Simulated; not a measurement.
# Sm2Cd4, r2SCAN +U: a self-consistent calculation at fixed positions

Program: an electronic-structure code (development build), plane waves with its own PAW datasets. The cell matches entry 1524583 of the Crystallography Open Database, at 1.016 times its volume per atom.

## Input

Lengths are in Å, energies in eV and positions fractional. Keys for the starting density, mixing and convergence are left out.

```yaml
crystal:
  lattice:
    - [5.0056034, 0.0, 0.0]
    - [-2.5028017, 4.33497922, 0.0]
    - [0.0, 0.0, 6.95295303]
  atoms:
    - { symbol: Sm, position: [0.0, 0.0, 0.0], spin: 5.0 }
    - { symbol: Sm, position: [0.0, 0.0, 0.5], spin: 5.0 }
    - { symbol: Cd, position: [0.3333, 0.6667, 0.215], spin: 0.0 }
    - { symbol: Cd, position: [0.3333, 0.6667, 0.715], spin: 0.0 }
    - { symbol: Cd, position: [0.6667, 0.3333, 0.285], spin: 0.0 }
    - { symbol: Cd, position: [0.6667, 0.3333, 0.785], spin: 0.0 }
kpoints:
  mp_grid: { grid: [4, 4, 3], shift: [0.0, 0.0, 0.5] }
magnetization:
  spin_polarized: true
scf:
  occupations: { method: fermi_dirac }
hamiltonian:
  pseudopotentials: { kind: paw }
  xc: r2scan
  hubbard:
    projectors: all-electron-ortho-atomic
    sites: [{ species: Sm, l: f, u_eff: 3.85 }]
basis:
  ecutwfc: 500
```

## Result

- Free energy: -49590.2938 eV per cell, -8265.0490 eV per atom (its zero depends on the PAW datasets)
- Energy extrapolated to zero smearing: -49590.2170 eV per cell
- Valence electrons: 112
- k-points at the start of the run: 26 (the crystal's symmetry wasn't imposed)
- Spin: collinear
- Total spin moment of the cell: about 12.7 μB

Electrons near each atom are the smooth valence density's integral over a sphere (radii in Å: Sm 1.40, Cd 1.40). The spheres may overlap, only waves up to 11 Å⁻¹ are summed, and the values aren't ionic charges. The spin moments are the program's own, from other spheres that don't overlap.

| Atom | Electrons | Spin moment, μB |
|---|---|---|
| Sm 1 | 13.85 | 5.97 |
| Sm 2 | 13.85 | 5.97 |
| Cd 3 | 18.82 | 0.02 |
| Cd 4 | 18.82 | 0.02 |
| Cd 5 | 18.82 | 0.02 |
| Cd 6 | 18.82 | 0.02 |

Long-wave Fourier components of the smooth valence density, as its integral over the cell times exp(-iG·r), in electrons:

| h k l | d, Å | Re | Im |
|---|---|---|---|
| 1 0 0 | 4.335 | -9.52 | 0.00 |
| 1 -1 0 | 4.335 | -9.56 | 0.00 |
| 0 1 0 | 4.335 | -9.52 | 0.00 |
| 0 0 2 | 3.477 | -33.5 | 0.00 |
| 1 0 2 | 2.712 | 20.2 | 0.00 |
| 1 0 -2 | 2.712 | 57.0 | 0.00 |
| 1 -1 2 | 2.712 | 57.0 | 0.00 |
| 1 -1 -2 | 2.712 | 20.2 | 0.00 |
| 0 1 2 | 2.712 | 57.0 | 0.00 |
| 0 1 -2 | 2.712 | 20.2 | 0.00 |
| 2 -1 0 | 2.503 | 61.1 | 0.00 |
| 1 1 0 | 2.503 | 61.1 | 0.00 |
| 1 -2 0 | 2.503 | 61.1 | 0.00 |
| 2 0 0 | 2.167 | -8.10 | 0.00 |

This state isn't known to be the ground state. An open f shell has many self-consistent states, and a run often ends in a higher one.
